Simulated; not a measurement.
# CrLi2O2, a composed functional: a self-consistent calculation at fixed positions

Program: an electronic-structure code (development build), plane waves with its own PAW datasets. The cell is a known structure type with other elements put in, at an estimated volume. It was generated, and needn't be a real material.

## Input

Lengths are in Å, energies in eV and positions fractional. Keys for the starting density, mixing and convergence are left out.

```yaml
crystal:
  lattice:
    - [0.0, 2.917918, 0.0]
    - [3.668239, 0.0, 0.0]
    - [1.83412, 1.458959, -4.587261]
  atoms:
    - { symbol: Cr, position: [0.0, 0.0, 0.0], spin: 3.0 }
    - { symbol: Li, position: [0.265, 0.265, 0.47] }
    - { symbol: Li, position: [0.735, 0.735, 0.53] }
    - { symbol: O, position: [0.643, 0.143, 0.714] }
    - { symbol: O, position: [0.357, 0.857, 0.286] }
kpoints:
  mp_grid: { grid: [6, 5, 4], shift: [0, 0, 0] }
magnetization:
  spin_polarized: true
scf:
  occupations: { method: fermi_dirac }
hamiltonian:
  pseudopotentials: { kind: paw }
  xc:
    exchange: hjs_pbesol
    correlation: pbesol
    exx: { coeff: 0.248, omega: 0.245 }
basis:
  ecutwfc: 420
```

## Result

- Free energy: -4893.1393 eV per cell, -978.6279 eV per atom (its zero depends on the PAW datasets)
- Energy extrapolated to zero smearing: -4893.1393 eV per cell
- Valence electrons: 32
- k-points at the start of the run: 62
- Spin: collinear
- Total spin moment of the cell: about 4.0 μB

Electrons near each atom are the smooth valence density's integral over a sphere (radii in Å: Cr 1.40, Li 1.40, O 0.95). The spheres may overlap, only waves up to 11 Å⁻¹ are summed, and the values aren't ionic charges. The spin moments are the program's own, from other spheres that don't overlap.

| Atom | Electrons | Spin moment, μB |
|---|---|---|
| Cr 1 | 13.91 | 2.89 |
| Li 2 | 4.24 | 0.00 |
| Li 3 | 4.24 | 0.00 |
| O 4 | 5.82 | 0.04 |
| O 5 | 5.82 | 0.04 |

Long-wave Fourier components of the smooth valence density, as its integral over the cell times exp(-iG·r), in electrons:

| h k l | d, Å | Re | Im |
|---|---|---|---|
| 0 0 1 | 4.587 | 4.42 | 0.00 |
| 0 1 0 | 3.406 | 15.9 | 0.00 |
| 0 1 1 | 3.406 | 15.9 | 0.00 |
| 1 0 0 | 2.781 | 3.17 | 0.00 |
| 1 0 1 | 2.781 | 3.17 | 0.00 |
| 0 1 2 | 2.349 | 2.00 | 0.00 |
| 0 1 -1 | 2.349 | 2.00 | 0.00 |
| 0 0 2 | 2.294 | 4.27 | 0.00 |
| 1 1 1 | 2.284 | 3.73 | 0.00 |
| 1 -1 0 | 2.284 | 3.73 | 0.00 |
| 1 0 2 | 2.111 | 13.9 | 0.00 |
| 1 0 -1 | 2.111 | 13.9 | 0.00 |
| 1 -1 1 | 2.044 | 5.31 | 0.00 |
| 1 -1 -1 | 2.044 | 5.31 | 0.00 |

This state isn't known to be the ground state.
